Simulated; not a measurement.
# PdHf2, a composed functional: a self-consistent calculation at fixed positions

Program: an electronic-structure code (development build), plane waves with its own PAW datasets. The cell is disordered. It was generated, and needn't be a real material.

## Input

Lengths are in Å, energies in eV and positions fractional. Keys for the starting density, mixing and convergence are left out.

```yaml
crystal:
  lattice:
    - [4.526406, 0.653032, 0.690202]
    - [-0.190043, 3.532731, 0.724514]
    - [-0.657461, -0.592582, 3.954148]
  atoms:
    - { symbol: Pd, position: [0.633551, 0.695223, 0.725721] }
    - { symbol: Hf, position: [0.283383, 0.570945, 0.217205] }
    - { symbol: Hf, position: [0.06519, 0.114624, 0.705568] }
kpoints:
  mp_grid: { grid: [4, 5, 5], shift: [0.5, 0.0, 0.5] }
magnetization:
  spin_polarized: false
scf:
  occupations: { method: fermi_dirac, width: 0.0983 }
  lower_state_search: "off"
hamiltonian:
  pseudopotentials: { kind: paw }
  xc: { exchange: { rpw86: 0.18, slater: 0.82 }, correlation: lyp }
basis:
  ecutwfc: 420
```

## Result

- Free energy: -37735.9331 eV per cell, -12578.6444 eV per atom (its zero depends on the PAW datasets)
- Energy extrapolated to zero smearing: -37735.8837 eV per cell
- Valence electrons: 70
- k-points at the start of the run: 50
- Spin: not polarised

Electrons near each atom are the smooth valence density's integral over a sphere (radii in Å: Pd 1.40, Hf 1.40). The spheres may overlap, only waves up to 11 Å⁻¹ are summed, and the values aren't ionic charges.

| Atom | Electrons |
|---|---|
| Pd 1 | 17.42 |
| Hf 2 | 24.09 |
| Hf 3 | 24.13 |

Long-wave Fourier components of the smooth valence density, as its integral over the cell times exp(-iG·r), in electrons:

| h k l | d, Å | Re | Im |
|---|---|---|---|
| 1 0 0 | 4.590 | 5.34 | -18.5 |
| 0 0 1 | 4.041 | -3.56 | 13.5 |
| 0 1 0 | 3.579 | -7.28 | 8.00 |
| 1 0 -1 | 3.097 | 14.9 | -14.3 |
| 1 1 0 | 3.001 | 12.5 | -12.2 |
| 1 0 1 | 2.973 | -22.2 | 8.24 |
| 0 1 1 | 2.771 | 1.38 | 25.5 |
| 1 -1 0 | 2.672 | 21.1 | 24.4 |
| 0 1 -1 | 2.596 | -12.5 | -18.8 |
| 1 1 1 | 2.442 | 33.5 | 0.18 |
| 1 1 -1 | 2.377 | -31.0 | 14.2 |
| 1 -1 -1 | 2.308 | -11.6 | -23.1 |
| 2 0 0 | 2.295 | -4.25 | -13.3 |
| 1 -1 1 | 2.158 | 0.41 | 23.5 |

This state isn't known to be the ground state.
